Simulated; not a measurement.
# Sc6Ga2, r2SCAN: a self-consistent calculation at fixed positions

Program: an electronic-structure code (development build), plane waves with its own PAW datasets. The cell is a known structure type with other elements put in, at an estimated volume. It was generated, and needn't be a real material.

## Input

Lengths are in Å, energies in eV and positions fractional. Keys for the starting density, mixing and convergence are left out.

```yaml
crystal:
  lattice:
    - [6.201878, 0.0, 0.0]
    - [-3.100939, 5.370985, 0.0]
    - [0.0, 0.0, 5.006126]
  atoms:
    - { symbol: Sc, position: [0.833, 0.167, 0.25] }
    - { symbol: Sc, position: [0.666, 0.833, 0.75] }
    - { symbol: Sc, position: [0.833, 0.666, 0.25] }
    - { symbol: Sc, position: [0.167, 0.833, 0.75] }
    - { symbol: Sc, position: [0.334, 0.167, 0.25] }
    - { symbol: Sc, position: [0.167, 0.334, 0.75] }
    - { symbol: Ga, position: [0.3333, 0.6667, 0.25] }
    - { symbol: Ga, position: [0.6666, 0.3333, 0.75] }
kpoints:
  mp_grid: { grid: [4, 4, 4], shift: [0.0, 0.0, 0.0] }
magnetization:
  spin_polarized: false
scf:
  occupations: { method: gaussian, width: 0.0131 }
  lower_state_search: "off"
hamiltonian:
  pseudopotentials: { kind: paw }
  xc: r2scan
basis:
  ecutwfc: 500
```

## Result

- Free energy: -20426.7622 eV per cell, -2553.3453 eV per atom (its zero depends on the PAW datasets)
- Energy extrapolated to zero smearing: -20426.7599 eV per cell
- Valence electrons: 92
- k-points at the start of the run: 21
- Spin: not polarised

Electrons near each atom are the smooth valence density's integral over a sphere (radii in Å: Sc 1.40, Ga 1.40). The spheres may overlap, only waves up to 11 Å⁻¹ are summed, and the values aren't ionic charges.

| Atom | Electrons |
|---|---|
| Sc 1 | 9.55 |
| Sc 2 | 9.55 |
| Sc 3 | 9.55 |
| Sc 4 | 9.55 |
| Sc 5 | 9.55 |
| Sc 6 | 9.55 |
| Ga 7 | 12.07 |
| Ga 8 | 12.07 |

Long-wave Fourier components of the smooth valence density, as its integral over the cell times exp(-iG·r), in electrons:

| h k l | d, Å | Re | Im |
|---|---|---|---|
| 0 1 0 | 5.371 | -2.57 | 0.00 |
| 1 0 0 | 5.371 | -2.58 | 0.00 |
| 1 -1 0 | 5.371 | -2.58 | 0.00 |
| 0 1 1 | 3.662 | 4.79 | 0.00 |
| 0 1 -1 | 3.662 | -4.79 | 0.00 |
| 1 0 1 | 3.662 | -4.78 | -0.01 |
| 1 0 -1 | 3.662 | 4.78 | 0.01 |
| 1 -1 1 | 3.662 | 4.78 | 0.01 |
| 1 -1 -1 | 3.662 | -4.78 | -0.01 |
| 1 1 0 | 3.101 | 5.87 | 0.01 |
| 1 -2 0 | 3.101 | 5.87 | 0.01 |
| 2 -1 0 | 3.101 | 5.87 | 0.01 |
| 0 2 0 | 2.686 | -25.5 | 0.00 |
| 2 0 0 | 2.686 | -25.5 | -0.01 |

This state isn't known to be the ground state.
